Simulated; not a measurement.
# In8Pt2Eu2, PBE: a self-consistent calculation at fixed positions

Program: an electronic-structure code (development build), plane waves with its own PAW datasets. The cell is a known structure type with other elements put in, then strained and with its atoms displaced. It was generated, and needn't be a real material.

## Input

Lengths are in Å, energies in eV and positions fractional. Keys for the starting density, mixing and convergence are left out.

```yaml
crystal:
  lattice:
    - [4.600835, 0.028996, 0.0481]
    - [2.246437, -8.608803, 0.000162]
    - [-0.081332, -0.021697, -7.505625]
  atoms:
    - { symbol: In, position: [0.483213, 0.000466, 0.002314] }
    - { symbol: In, position: [0.491417, 0.000231, 0.494593] }
    - { symbol: Pt, position: [0.771296, 0.449222, 0.76191] }
    - { symbol: Pt, position: [0.224811, 0.551752, 0.248079] }
    - { symbol: In, position: [0.309996, 0.363827, 0.94371] }
    - { symbol: In, position: [0.684591, 0.635184, 0.448385] }
    - { symbol: In, position: [0.675667, 0.633596, 0.060284] }
    - { symbol: In, position: [0.294307, 0.36474, 0.545899] }
    - { symbol: Eu, position: [0.106689, 0.744633, 0.742054] }
    - { symbol: Eu, position: [0.886161, 0.256792, 0.245827] }
    - { symbol: In, position: [0.931763, 0.133816, 0.751462] }
    - { symbol: In, position: [0.070121, 0.884081, 0.256232] }
kpoints:
  mp_grid: { grid: [4, 2, 3], shift: [0.5, 0.5, 0.5] }
magnetization:
  spin_polarized: false
scf:
  occupations: { method: fermi_dirac }
  lower_state_search: "off"
hamiltonian:
  pseudopotentials: { kind: paw }
  xc: pbe
basis:
  ecutwfc: 420
```

## Result

- Free energy: -87354.3672 eV per cell, -7279.5306 eV per atom (its zero depends on the PAW datasets)
- Energy extrapolated to zero smearing: -87353.4451 eV per cell
- Valence electrons: 174
- k-points at the start of the run: 12
- Spin: not polarised

Electrons near each atom are the smooth valence density's integral over a sphere (radii in Å: In 1.40, Pt 1.40, Eu 1.40). The spheres may overlap, only waves up to 11 Å⁻¹ are summed, and the values aren't ionic charges.

| Atom | Electrons |
|---|---|
| In 1 | 11.40 |
| In 2 | 11.41 |
| Pt 3 | 17.00 |
| Pt 4 | 16.99 |
| In 5 | 11.54 |
| In 6 | 11.52 |
| In 7 | 11.53 |
| In 8 | 11.51 |
| Eu 9 | 14.68 |
| Eu 10 | 14.71 |
| In 11 | 11.45 |
| In 12 | 11.45 |

Long-wave Fourier components of the smooth valence density, as its integral over the cell times exp(-iG·r), in electrons:

| h k l | d, Å | Re | Im |
|---|---|---|---|
| 0 1 0 | 8.623 | -24.0 | -1.04 |
| 0 0 1 | 7.504 | 0.28 | -1.30 |
| 0 1 1 | 5.676 | 6.68 | -2.63 |
| 0 1 -1 | 5.646 | -9.22 | -1.06 |
| 1 0 0 | 4.458 | 7.00 | -2.00 |
| 1 1 0 | 4.431 | 1.41 | -3.42 |
| 0 2 0 | 4.311 | 12.3 | -0.05 |
| 1 0 -1 | 3.870 | 6.57 | -0.09 |
| 1 1 -1 | 3.848 | -1.85 | -1.49 |
| 1 0 1 | 3.796 | -9.28 | 2.45 |
| 1 1 1 | 3.784 | 4.22 | -2.36 |
| 0 0 2 | 3.752 | -20.6 | 1.27 |
| 0 2 1 | 3.747 | -6.45 | -2.36 |
| 0 2 -1 | 3.729 | 8.93 | 2.46 |

This state isn't known to be the ground state.
